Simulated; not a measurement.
# Si2Co2Lu, a composed functional: a self-consistent calculation at fixed positions

Program: an electronic-structure code (development build), plane waves with its own PAW datasets. The cell is a known structure type with other elements put in, at an estimated volume. It was generated, and needn't be a real material.

## Input

Lengths are in Å, energies in eV and positions fractional. Keys for the starting density, mixing and convergence are left out.

```yaml
crystal:
  lattice:
    - [0.0, 3.886463, 0.0]
    - [3.886463, 0.0, 0.0]
    - [1.943232, 1.943232, -4.666737]
  atoms:
    - { symbol: Si, position: [0.375, 0.375, 0.25] }
    - { symbol: Si, position: [0.625, 0.625, 0.75] }
    - { symbol: Co, position: [0.75, 0.25, 0.5] }
    - { symbol: Co, position: [0.25, 0.75, 0.5] }
    - { symbol: Lu, position: [0.0, 0.0, 0.0] }
kpoints:
  mp_grid: { grid: [3, 3, 2], shift: [0, 0, 0] }
magnetization:
  spin_polarized: false
scf:
  occupations: { method: fermi_dirac }
hamiltonian:
  pseudopotentials: { kind: paw }
  xc:
    exchange: pbe
    correlation: pbe
    exx: { coeff: 0.152, omega: 0.294 }
basis:
  ecutwfc: 420
```

## Result

The hybrid ran on the mesh above. Its free energy and density were then corrected to a 5×5×4 mesh, by adding the change that a PBE run showed between the two meshes.

- Free energy: -26257.6819 eV per cell, -5251.5364 eV per atom (its zero depends on the PAW datasets)
- Valence electrons: 67
- k-points at the start of the run: 8
- Spin: not polarised

Electrons near each atom are the smooth valence density's integral over a sphere (radii in Å: Si 1.40, Co 1.39, Lu 1.40). The spheres may overlap, only waves up to 11 Å⁻¹ are summed, and the values aren't ionic charges.

| Atom | Electrons |
|---|---|
| Si 1 | 3.95 |
| Si 2 | 3.95 |
| Co 3 | 17.27 |
| Co 4 | 17.27 |
| Lu 5 | 22.93 |

Long-wave Fourier components of the smooth valence density, as its integral over the cell times exp(-iG·r), in electrons:

| h k l | d, Å | Re | Im |
|---|---|---|---|
| 0 0 1 | 4.667 | -8.93 | 0.00 |
| 0 1 0 | 3.588 | 16.5 | 0.00 |
| 0 1 1 | 3.588 | 16.5 | 0.00 |
| 1 0 0 | 3.588 | 16.5 | 0.00 |
| 1 0 1 | 3.588 | 16.5 | 0.00 |
| 1 1 1 | 2.748 | -6.28 | 0.00 |
| 1 -1 0 | 2.748 | -6.27 | 0.00 |
| 0 1 2 | 2.429 | 15.5 | 0.00 |
| 0 1 -1 | 2.429 | 15.6 | 0.00 |
| 1 0 2 | 2.429 | 15.5 | 0.00 |
| 1 0 -1 | 2.429 | 15.6 | 0.00 |
| 1 1 2 | 2.368 | 36.5 | 0.00 |
| 1 1 0 | 2.368 | 36.4 | 0.00 |
| 1 -1 1 | 2.368 | 36.4 | 0.00 |

This state isn't known to be the ground state.
